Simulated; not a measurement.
# Li3BrBi2, a composed functional: a self-consistent calculation at fixed positions

Program: an electronic-structure code (development build), plane waves with its own PAW datasets. The cell is a known structure type with other elements put in, at an estimated volume. It was generated, and needn't be a real material.

## Input

Lengths are in Å, energies in eV and positions fractional. Keys for the starting density, mixing and convergence are left out.

```yaml
crystal:
  lattice:
    - [2.324275, 4.025761, 0.0]
    - [-2.324275, 4.025761, 0.0]
    - [0.0, 0.0, 7.4044]
  atoms:
    - { symbol: Li, position: [0.3333, 0.3334, 0.641] }
    - { symbol: Li, position: [0.6667, 0.6666, 0.359] }
    - { symbol: Li, position: [0.0, 0.0, 0.5] }
    - { symbol: Br, position: [0.0, 0.0, 0.0] }
    - { symbol: Bi, position: [0.3333, 0.3334, 0.25062] }
    - { symbol: Bi, position: [0.6667, 0.6666, 0.74938] }
kpoints:
  mp_grid: { grid: [5, 5, 3], shift: [0.0, 0.0, 0.5] }
magnetization:
  spin_polarized: false
scf:
  occupations: { method: fermi_dirac, width: 0.0108 }
  lower_state_search: "off"
hamiltonian:
  pseudopotentials: { kind: paw }
  xc: { exchange: r2scan, correlation: pbe }
basis:
  ecutwfc: 500
```

## Result

- Free energy: -28226.8782 eV per cell, -4704.4797 eV per atom (its zero depends on the PAW datasets)
- Energy extrapolated to zero smearing: -28226.8768 eV per cell
- Valence electrons: 46
- k-points at the start of the run: 24
- Spin: not polarised

Electrons near each atom are the smooth valence density's integral over a sphere (radii in Å: Li 1.40, Br 1.40, Bi 1.40). The spheres may overlap, only waves up to 11 Å⁻¹ are summed, and the values aren't ionic charges.

| Atom | Electrons |
|---|---|
| Li 1 | 2.75 |
| Li 2 | 2.75 |
| Li 3 | 2.52 |
| Br 4 | 6.02 |
| Bi 5 | 12.80 |
| Bi 6 | 12.80 |

Long-wave Fourier components of the smooth valence density, as its integral over the cell times exp(-iG·r), in electrons:

| h k l | d, Å | Re | Im |
|---|---|---|---|
| 0 0 1 | 7.404 | -0.12 | 0.00 |
| 0 1 0 | 4.026 | -5.94 | 0.00 |
| 1 1 0 | 4.026 | -5.93 | 0.00 |
| 1 0 0 | 4.026 | -5.93 | 0.00 |
| 0 0 2 | 3.702 | -14.0 | 0.00 |
| 0 1 1 | 3.537 | -10.2 | 0.00 |
| 0 1 -1 | 3.537 | 16.4 | 0.00 |
| 1 1 1 | 3.537 | 16.4 | 0.00 |
| 1 1 -1 | 3.537 | -10.2 | 0.00 |
| 1 0 1 | 3.537 | -10.2 | 0.00 |
| 1 0 -1 | 3.537 | 16.4 | 0.00 |
| 0 1 2 | 2.725 | 8.59 | 0.00 |
| 0 1 -2 | 2.725 | 14.3 | 0.00 |
| 1 0 2 | 2.725 | 8.58 | 0.00 |

This state isn't known to be the ground state.
